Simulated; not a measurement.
# SmNiSb, a composed functional: a self-consistent calculation at fixed positions

Program: an electronic-structure code (development build), plane waves with its own PAW datasets. The cell is a known structure type with other elements put in, at an estimated volume. It was generated, and needn't be a real material.

## Input

Lengths are in Å, energies in eV and positions fractional. Keys for the starting density, mixing and convergence are left out.

```yaml
crystal:
  lattice:
    - [0.0, 3.17175432, 3.17175432]
    - [3.17175432, 0.0, 3.17175432]
    - [3.17175432, 3.17175432, 0.0]
  atoms:
    - { symbol: Sm, position: [0.5, 0.5, 0.5] }
    - { symbol: Ni, position: [0.25, 0.25, 0.25] }
    - { symbol: Sb, position: [0.0, 0.0, 0.0] }
kpoints:
  mp_grid: { grid: [5, 5, 5], shift: [0.0, 0.0, 0.0] }
magnetization:
  spin_polarized: false
scf:
  occupations: { method: fermi_dirac }
  lower_state_search: "off"
hamiltonian:
  pseudopotentials: { kind: paw }
  xc: { exchange: { b88: 0.68, rpw86: 0.32 }, correlation: pbesol }
basis:
  ecutwfc: 420
```

## Result

- Free energy: -20676.6244 eV per cell, -6892.2081 eV per atom (its zero depends on the PAW datasets)
- Energy extrapolated to zero smearing: -20676.3237 eV per cell
- Valence electrons: 49
- k-points at the start of the run: 10
- Spin: not polarised

Electrons near each atom are the smooth valence density's integral over a sphere (radii in Å: Sm 1.40, Ni 1.38, Sb 1.40). The spheres may overlap, only waves up to 11 Å⁻¹ are summed, and the values aren't ionic charges.

| Atom | Electrons |
|---|---|
| Sm 1 | 13.88 |
| Ni 2 | 17.82 |
| Sb 3 | 13.31 |

Long-wave Fourier components of the smooth valence density, as the integral over the cell of the density times exp(-iG·r), in electrons:

| h k l | d, Å | Re | Im |
|---|---|---|---|
| 0 1 0 | 3.662 | 0.04 | -14.9 |
| 1 0 0 | 3.662 | 0.04 | -14.9 |
| 1 1 1 | 3.662 | 0.04 | 14.9 |
| 0 0 1 | 3.662 | 0.04 | -14.9 |
| 0 1 1 | 3.172 | 4.43 | 0.00 |
| 1 0 1 | 3.172 | 4.43 | 0.00 |
| 1 1 0 | 3.172 | 4.43 | 0.00 |
| 0 1 -1 | 2.243 | 24.2 | 0.00 |
| 1 0 -1 | 2.243 | 24.2 | 0.00 |
| 1 1 2 | 2.243 | 24.2 | 0.00 |
| 1 2 1 | 2.243 | 24.2 | 0.00 |
| 1 -1 0 | 2.243 | 24.2 | 0.00 |
| 2 1 1 | 2.243 | 24.2 | 0.00 |
| 0 1 2 | 1.913 | 0.83 | 10.0 |

This state isn't known to be the ground state. Spin polarisation was switched off, and a magnetic state may lie much lower.
